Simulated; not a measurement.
# InTlPb2I4, a composed functional: a self-consistent calculation at fixed positions

Program: an electronic-structure code (development build), plane waves with its own PAW datasets. The cell is a stack of two films. It was generated, and needn't be a real material.

## Input

Lengths are in Å, energies in eV and positions fractional. Keys for the starting density, mixing and convergence are left out.

```yaml
crystal:
  lattice:
    - [4.107666, 0.008644, -0.006188]
    - [-2.062787, -4.244305, 0.00332]
    - [-0.026607, -0.000938, 17.567156]
  atoms:
    - { symbol: In, position: [0.957373, 0.860058, 0.041644] }
    - { symbol: Tl, position: [0.685327, 0.278494, 0.122712] }
    - { symbol: Pb, position: [0.520473, 0.624465, 0.370047] }
    - { symbol: Pb, position: [0.85797, 0.295531, 0.771158] }
    - { symbol: I, position: [0.532941, 0.638233, 0.665723] }
    - { symbol: I, position: [0.192928, 0.955154, 0.883156] }
    - { symbol: I, position: [0.859484, 0.282835, 0.260362] }
    - { symbol: I, position: [0.230077, 0.972293, 0.484196] }
kpoints:
  mp_grid: { grid: [5, 4, 1], shift: [0.5, 0.5, 0.0] }
magnetization:
  spin_polarized: false
scf:
  occupations: { method: fermi_dirac }
  lower_state_search: "off"
hamiltonian:
  pseudopotentials: { kind: paw }
  xc:
    exchange: { pbe: { weight: 1.0, kappa: 1.038, mu: 0.1416 } }
    correlation: lda
basis:
  ecutwfc: 420
```

## Result

- Free energy: -70752.3629 eV per cell, -8844.0454 eV per atom (its zero depends on the PAW datasets)
- Energy extrapolated to zero smearing: -70752.2790 eV per cell
- Valence electrons: 122
- k-points at the start of the run: 10
- Spin: not polarised

Electrons near each atom are the smooth valence density's integral over a sphere (radii in Å: In 1.40, Tl 1.40, Pb 1.40, I 1.40). The spheres may overlap, only waves up to 11 Å⁻¹ are summed, and the values aren't ionic charges.

| Atom | Electrons |
|---|---|
| In 1 | 11.44 |
| Tl 2 | 11.48 |
| Pb 3 | 11.89 |
| Pb 4 | 11.89 |
| I 5 | 15.12 |
| I 6 | 15.15 |
| I 7 | 15.26 |
| I 8 | 15.10 |

Long-wave Fourier components of the smooth valence density, as its integral over the cell times exp(-iG·r), in electrons:

| h k l | d, Å | Re | Im |
|---|---|---|---|
| 0 0 1 | 17.567 | 0.13 | -1.28 |
| 0 0 2 | 8.784 | -8.52 | 5.20 |
| 0 0 3 | 5.856 | -0.30 | -11.6 |
| 0 0 4 | 4.392 | -0.82 | 0.06 |
| 0 1 0 | 4.240 | 8.78 | -1.13 |
| 0 1 1 | 4.122 | -3.15 | -4.63 |
| 0 1 -1 | 4.122 | 22.9 | -13.2 |
| 0 1 2 | 3.818 | 23.7 | 35.4 |
| 0 1 -2 | 3.818 | 30.3 | 11.5 |
| 1 -1 0 | 3.703 | -1.70 | -11.7 |
| 1 0 0 | 3.691 | 3.49 | 6.85 |
| 1 -1 -1 | 3.625 | -8.58 | -21.0 |
| 1 -1 1 | 3.621 | -4.72 | -3.58 |
| 1 0 -1 | 3.614 | 6.36 | 12.1 |

This state isn't known to be the ground state.
